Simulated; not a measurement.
# Cd4Br8, RPBE: a self-consistent calculation at fixed positions

Program: an electronic-structure code (development build), plane waves with its own PAW datasets. The cell is a slab in vacuum. It was generated, and needn't be a real material.

## Input

Lengths are in Å, energies in eV and positions fractional. Keys for the starting density, mixing and convergence are left out.

```yaml
crystal:
  lattice:
    - [7.559003, 0.0, 0.0]
    - [0.021734, -3.906327, 0.0]
    - [0.0, 0.0, 20.325929]
  atoms:
    - { symbol: Cd, position: [0.130719, 0.68747, 0.065962] }
    - { symbol: Cd, position: [0.381827, 0.214654, 0.203395] }
    - { symbol: Cd, position: [0.652168, 0.70523, 0.324906] }
    - { symbol: Cd, position: [0.933797, 0.230878, 0.464211] }
    - { symbol: Br, position: [0.377392, 0.215834, 0.065309] }
    - { symbol: Br, position: [0.632721, 0.760263, 0.195207] }
    - { symbol: Br, position: [0.918555, 0.171499, 0.325434] }
    - { symbol: Br, position: [0.210236, 0.762011, 0.463905] }
    - { symbol: Br, position: [0.870775, 0.239779, 0.063187] }
    - { symbol: Br, position: [0.149973, 0.711866, 0.200311] }
    - { symbol: Br, position: [0.429525, 0.217302, 0.327816] }
    - { symbol: Br, position: [0.71205, 0.733342, 0.460585] }
kpoints:
  mp_grid: { grid: [3, 5, 1], shift: [0.0, 0.0, 0.0] }
magnetization:
  spin_polarized: false
scf:
  occupations: { method: fermi_dirac }
  lower_state_search: "off"
hamiltonian:
  pseudopotentials: { kind: paw }
  xc: rpbe
basis:
  ecutwfc: 420
```

## Result

- Free energy: -55374.8895 eV per cell, -4614.5741 eV per atom (its zero depends on the PAW datasets)
- Energy extrapolated to zero smearing: -55374.8895 eV per cell
- Valence electrons: 136
- k-points at the start of the run: 8
- Spin: not polarised

Electrons near each atom are the smooth valence density's integral over a sphere (radii in Å: Cd 1.40, Br 1.40). The spheres may overlap, only waves up to 11 Å⁻¹ are summed, and the values aren't ionic charges.

| Atom | Electrons |
|---|---|
| Cd 1 | 18.61 |
| Cd 2 | 18.78 |
| Cd 3 | 18.73 |
| Cd 4 | 18.62 |
| Br 5 | 6.12 |
| Br 6 | 6.17 |
| Br 7 | 6.12 |
| Br 8 | 6.04 |
| Br 9 | 6.06 |
| Br 10 | 6.18 |
| Br 11 | 6.24 |
| Br 12 | 6.17 |

Long-wave Fourier components of the smooth valence density, as its integral over the cell times exp(-iG·r), in electrons:

| h k l | d, Å | Re | Im |
|---|---|---|---|
| 0 0 1 | 20.326 | -7.07 | -82.7 |
| 0 0 2 | 10.163 | 5.81 | -1.62 |
| 1 0 0 | 7.559 | 4.44 | -3.32 |
| 1 0 1 | 7.085 | -6.50 | -15.3 |
| 1 0 -1 | 7.085 | -2.15 | -43.6 |
| 0 0 3 | 6.775 | -7.30 | -24.9 |
| 1 0 2 | 6.065 | 8.46 | -3.03 |
| 1 0 -2 | 6.065 | 71.5 | 1.78 |
| 0 0 4 | 5.082 | 15.1 | -5.78 |
| 1 0 3 | 5.045 | -9.72 | -15.8 |
| 1 0 -3 | 5.045 | -6.34 | 44.1 |
| 1 0 4 | 4.217 | 13.1 | -5.52 |
| 1 0 -4 | 4.217 | 0.99 | -1.99 |
| 0 0 5 | 4.065 | -14.1 | -27.4 |

This state isn't known to be the ground state.
